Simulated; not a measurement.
# Hg4O8, PBE: a self-consistent calculation at fixed positions

Program: an electronic-structure code (development build), plane waves with its own PAW datasets. The cell matches entry 1539442 of the Crystallography Open Database, at 1.010 times its volume per atom.

## Input

Lengths are in Å, energies in eV and positions fractional. Keys for the starting density, mixing and convergence are left out.

```yaml
crystal:
  lattice:
    - [6.10089, 0.0, 0.0]
    - [0.0, 6.03065, 0.0]
    - [0.0, 0.0, 4.816492]
  atoms:
    - { symbol: Hg, position: [0.0, 0.0, 0.0] }
    - { symbol: Hg, position: [0.5, 0.0, 0.5] }
    - { symbol: Hg, position: [0.5, 0.5, 0.0] }
    - { symbol: Hg, position: [0.0, 0.5, 0.5] }
    - { symbol: O, position: [0.075, 0.062, 0.405] }
    - { symbol: O, position: [0.425, 0.938, 0.905] }
    - { symbol: O, position: [0.575, 0.438, 0.595] }
    - { symbol: O, position: [0.925, 0.562, 0.095] }
    - { symbol: O, position: [0.925, 0.938, 0.595] }
    - { symbol: O, position: [0.575, 0.062, 0.095] }
    - { symbol: O, position: [0.425, 0.562, 0.405] }
    - { symbol: O, position: [0.075, 0.438, 0.905] }
kpoints:
  mp_grid: { grid: [3, 3, 4], shift: [0.0, 0.0, 0.0] }
magnetization:
  spin_polarized: false
scf:
  occupations: { method: fermi_dirac }
  lower_state_search: "off"
hamiltonian:
  pseudopotentials: { kind: paw }
  xc: pbe
basis:
  ecutwfc: 420
```

## Result

- Free energy: -59772.4939 eV per cell, -4981.0412 eV per atom (its zero depends on the PAW datasets)
- Energy extrapolated to zero smearing: -59772.4904 eV per cell
- Valence electrons: 128
- k-points at the start of the run: 12
- Spin: not polarised

Electrons near each atom are the smooth valence density's integral over a sphere (radii in Å: Hg 1.40, O 0.95). The spheres may overlap, only waves up to 11 Å⁻¹ are summed, and the values aren't ionic charges.

| Atom | Electrons |
|---|---|
| Hg 1 | 18.66 |
| Hg 2 | 18.66 |
| Hg 3 | 18.66 |
| Hg 4 | 18.66 |
| O 5 | 5.62 |
| O 6 | 5.62 |
| O 7 | 5.62 |
| O 8 | 5.62 |
| O 9 | 5.62 |
| O 10 | 5.62 |
| O 11 | 5.62 |
| O 12 | 5.62 |

Long-wave Fourier components of the smooth valence density, as its integral over the cell times exp(-iG·r), in electrons:

| h k l | d, Å | Re | Im |
|---|---|---|---|
| 1 1 1 | 3.203 | 28.1 | 0.00 |
| 1 1 -1 | 3.203 | 28.1 | 0.00 |
| 1 -1 1 | 3.203 | 28.1 | 0.00 |
| 1 -1 -1 | 3.203 | 28.1 | 0.00 |
| 2 0 0 | 3.050 | 70.8 | 0.00 |
| 0 2 0 | 3.015 | 74.5 | 0.00 |
| 2 1 0 | 2.722 | -9.98 | 0.00 |
| 2 -1 0 | 2.722 | 9.98 | 0.00 |
| 0 2 1 | 2.556 | -12.1 | 0.00 |
| 0 2 -1 | 2.556 | 12.1 | 0.00 |
| 0 0 2 | 2.408 | 51.4 | 0.00 |
| 2 1 1 | 2.370 | -12.2 | 0.00 |
| 2 1 -1 | 2.370 | 12.2 | 0.00 |
| 2 -1 1 | 2.370 | -12.2 | 0.00 |

This state isn't known to be the ground state.
